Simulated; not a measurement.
# Co2Ag2, r2SCAN: a self-consistent calculation at fixed positions

Program: an electronic-structure code (development build), plane waves with its own PAW datasets. The cell is a known structure type with other elements put in, at an estimated volume. It was generated, and needn't be a real material.

## Input

Lengths are in Å, energies in eV and positions fractional. Keys for the starting density, mixing and convergence are left out.

```yaml
crystal:
  lattice:
    - [1.74436, 3.021317, 0.0]
    - [-1.74436, 3.021317, 0.0]
    - [0.0, 0.0, 4.709421]
  atoms:
    - { symbol: Co, position: [0.0, 0.0, 0.0] }
    - { symbol: Co, position: [0.0, 0.0, 0.5] }
    - { symbol: Ag, position: [0.3333, 0.3334, 0.25] }
    - { symbol: Ag, position: [0.6666, 0.6667, 0.75] }
kpoints:
  mp_grid: { grid: [6, 6, 4], shift: [0.0, 0.0, 0.5] }
magnetization:
  spin_polarized: false
scf:
  occupations: { method: gaussian, width: 0.1131 }
  lower_state_search: "off"
hamiltonian:
  pseudopotentials: { kind: paw }
  xc: r2scan
basis:
  ecutwfc: 500
```

## Result

- Free energy: -25464.3716 eV per cell, -6366.0929 eV per atom (its zero depends on the PAW datasets)
- Energy extrapolated to zero smearing: -25464.3536 eV per cell
- Valence electrons: 72
- k-points at the start of the run: 26
- Spin: not polarised

Electrons near each atom are the smooth valence density's integral over a sphere (radii in Å: Co 1.39, Ag 1.40). The spheres may overlap, only waves up to 11 Å⁻¹ are summed, and the values aren't ionic charges.

| Atom | Electrons |
|---|---|
| Co 1 | 17.58 |
| Co 2 | 17.58 |
| Ag 3 | 18.73 |
| Ag 4 | 18.73 |

Long-wave Fourier components of the smooth valence density, as its integral over the cell times exp(-iG·r), in electrons:

| h k l | d, Å | Re | Im |
|---|---|---|---|
| 1 0 0 | 3.021 | 12.7 | 0.00 |
| 0 1 0 | 3.021 | 12.7 | 0.00 |
| 1 1 0 | 3.021 | 12.7 | 0.00 |
| 1 0 1 | 2.543 | -19.0 | -0.01 |
| 1 0 -1 | 2.543 | 19.0 | 0.01 |
| 0 1 1 | 2.543 | -19.0 | 0.01 |
| 0 1 -1 | 2.543 | 19.0 | -0.01 |
| 1 1 1 | 2.543 | 19.0 | 0.00 |
| 1 1 -1 | 2.543 | -19.0 | 0.00 |
| 0 0 2 | 2.355 | 1.55 | 0.00 |
| 0 1 2 | 1.857 | 25.4 | 0.00 |
| 0 1 -2 | 1.857 | 25.4 | 0.00 |
| 1 0 2 | 1.857 | 25.4 | 0.00 |
| 1 0 -2 | 1.857 | 25.4 | 0.00 |

This state isn't known to be the ground state.
